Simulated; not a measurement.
# Zn2CaSb2, a composed functional: a self-consistent calculation at fixed positions

Program: an electronic-structure code (development build), plane waves with its own PAW datasets. The cell is disordered. It was generated, and needn't be a real material.

## Input

Lengths are in Å, energies in eV and positions fractional. Keys for the starting density, mixing and convergence are left out.

```yaml
crystal:
  lattice:
    - [5.125442, -0.465008, -0.912947]
    - [0.115728, 5.121364, 0.073919]
    - [-0.90126, 1.681392, 5.461215]
  atoms:
    - { symbol: Zn, position: [0.591389, 0.948083, 0.960149] }
    - { symbol: Zn, position: [0.204758, 0.030015, 0.445845] }
    - { symbol: Ca, position: [0.706358, 0.376232, 0.387025] }
    - { symbol: Sb, position: [0.312328, 0.469593, 0.760055] }
    - { symbol: Sb, position: [0.120138, 0.706877, 0.091269] }
kpoints:
  mp_grid: { grid: [4, 4, 4], shift: [0.0, 0.0, 0.0] }
magnetization:
  spin_polarized: false
scf:
  occupations: { method: cold, width: 0.101 }
  lower_state_search: "off"
hamiltonian:
  pseudopotentials: { kind: paw }
  xc: { exchange: r2scan, correlation: pbe }
basis:
  ecutwfc: 500
```

## Result

- Free energy: -21469.0531 eV per cell, -4293.8106 eV per atom (its zero depends on the PAW datasets)
- Energy extrapolated to zero smearing: -21469.0525 eV per cell
- Valence electrons: 64
- k-points at the start of the run: 36
- Spin: not polarised

Electrons near each atom are the smooth valence density's integral over a sphere (radii in Å: Zn 1.40, Ca 1.40, Sb 1.40). The spheres may overlap, only waves up to 11 Å⁻¹ are summed, and the values aren't ionic charges.

| Atom | Electrons |
|---|---|
| Zn 1 | 11.02 |
| Zn 2 | 11.01 |
| Ca 3 | 8.36 |
| Sb 4 | 13.05 |
| Sb 5 | 13.02 |

Long-wave Fourier components of the smooth valence density, as its integral over the cell times exp(-iG·r), in electrons:

| h k l | d, Å | Re | Im |
|---|---|---|---|
| 0 0 1 | 5.190 | 5.51 | -0.36 |
| 1 0 0 | 4.905 | -3.59 | -16.3 |
| 0 1 0 | 4.883 | -0.54 | 5.30 |
| 1 0 -1 | 4.384 | -8.78 | 12.4 |
| 0 1 1 | 4.235 | 3.89 | 10.4 |
| 1 -1 -1 | 3.680 | 5.46 | 5.50 |
| 1 1 0 | 3.528 | 4.03 | 8.65 |
| 1 -1 0 | 3.397 | -7.34 | -3.14 |
| 0 1 -1 | 3.125 | -2.25 | 20.3 |
| 1 0 1 | 3.081 | 1.85 | -6.16 |
| 1 1 -1 | 2.960 | 0.78 | 24.8 |
| 1 1 1 | 2.877 | -17.7 | 12.8 |
| 1 -1 -2 | 2.719 | -10.4 | -13.6 |
| 1 0 -2 | 2.704 | 7.40 | 12.6 |

This state isn't known to be the ground state.
